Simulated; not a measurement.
# KOsCl6, PBEsol with spin-orbit coupling: a self-consistent calculation at fixed positions

Program: an electronic-structure code (development build), plane waves with its own PAW datasets. The cell is a crystal's, with a point defect. It was generated, and needn't be a real material.

## Input

Lengths are in Å, energies in eV and positions fractional. Keys for the starting density, mixing and convergence are left out.

```yaml
crystal:
  lattice:
    - [-0.100461, 4.836496, 5.004866]
    - [4.741086, 0.021859, 4.882546]
    - [4.867222, 4.840312, -0.104278]
  atoms:
    - { symbol: K, position: [0.238315, 0.252557, 0.270265] }
    - { symbol: Os, position: [0.019801, 0.994769, 0.983901], spin: 2, spin_axis: [-0.01443, 0.69484, 0.71902] }
    - { symbol: Cl, position: [0.75829, 0.242413, 0.239703] }
    - { symbol: Cl, position: [0.237156, 0.779659, 0.242359] }
    - { symbol: Cl, position: [0.220515, 0.771178, 0.745182] }
    - { symbol: Cl, position: [0.774075, 0.21891, 0.755077] }
    - { symbol: Cl, position: [0.27513, 0.221235, 0.756996] }
    - { symbol: Cl, position: [0.765843, 0.770947, 0.244033] }
kpoints:
  mp_grid: { grid: [3, 3, 3], shift: [0.0, 0.0, 0.5] }
magnetization:
  noncollinear: true
  spin_orbit: true
scf:
  occupations: { method: fermi_dirac }
hamiltonian:
  pseudopotentials: { kind: paw_fr }
  xc: pbesol
basis:
  ecutwfc: 420
```

## Result

- Free energy: -19166.9278 eV per cell, -2395.8660 eV per atom (its zero depends on the PAW datasets)
- Energy extrapolated to zero smearing: -19166.8912 eV per cell
- Valence electrons: 67
- k-points at the start of the run: 27
- Spin: spinor wavefunctions
- Total spin moment of the cell: about (-1.5, 1.6, -1.1) μB

Electrons near each atom are the smooth valence density's integral over a sphere (radii in Å: K 1.40, Os 1.40, Cl 1.28). The spheres may overlap, only waves up to 11 Å⁻¹ are summed, and the values aren't ionic charges. The spin moments are the program's own, under a smooth weight round each atom that overlaps its neighbours', so an atom can show some of a neighbour's spin and they needn't add up to the total.

| Atom | Electrons | Spin moment (x, y, z), μB |
|---|---|---|
| K 1 | 7.79 | 0.00, 0.00, 0.00 |
| Os 2 | 14.74 | -0.77, 0.82, -0.58 |
| Cl 3 | 6.15 | -0.04, 0.05, -0.04 |
| Cl 4 | 6.20 | -0.09, 0.09, -0.07 |
| Cl 5 | 6.23 | -0.09, 0.11, -0.08 |
| Cl 6 | 6.21 | -0.09, 0.09, -0.07 |
| Cl 7 | 6.15 | -0.06, 0.07, -0.04 |
| Cl 8 | 6.16 | -0.05, 0.05, -0.03 |

Long-wave Fourier components of the smooth valence density, as its integral over the cell times exp(-iG·r), in electrons:

| h k l | d, Å | Re | Im |
|---|---|---|---|
| 0 0 1 | 5.735 | 13.4 | -5.88 |
| 1 0 0 | 5.729 | 16.1 | -8.65 |
| 1 1 1 | 5.578 | 14.1 | 7.08 |
| 0 1 0 | 5.544 | 18.0 | -6.73 |
| 1 1 0 | 4.992 | 16.4 | -0.52 |
| 0 1 1 | 4.851 | 16.0 | 2.96 |
| 1 0 1 | 4.827 | 16.1 | 0.18 |
| 1 0 -1 | 3.562 | 7.12 | -0.61 |
| 2 1 1 | 3.477 | 7.42 | 2.41 |
| 0 1 -1 | 3.463 | 7.62 | -0.97 |
| 1 1 2 | 3.431 | 7.13 | -1.70 |
| 1 -1 0 | 3.412 | 7.59 | -2.85 |
| 1 2 1 | 3.401 | 7.35 | 0.24 |
| 2 1 0 | 3.033 | 8.74 | 3.38 |

This state isn't known to be the ground state.
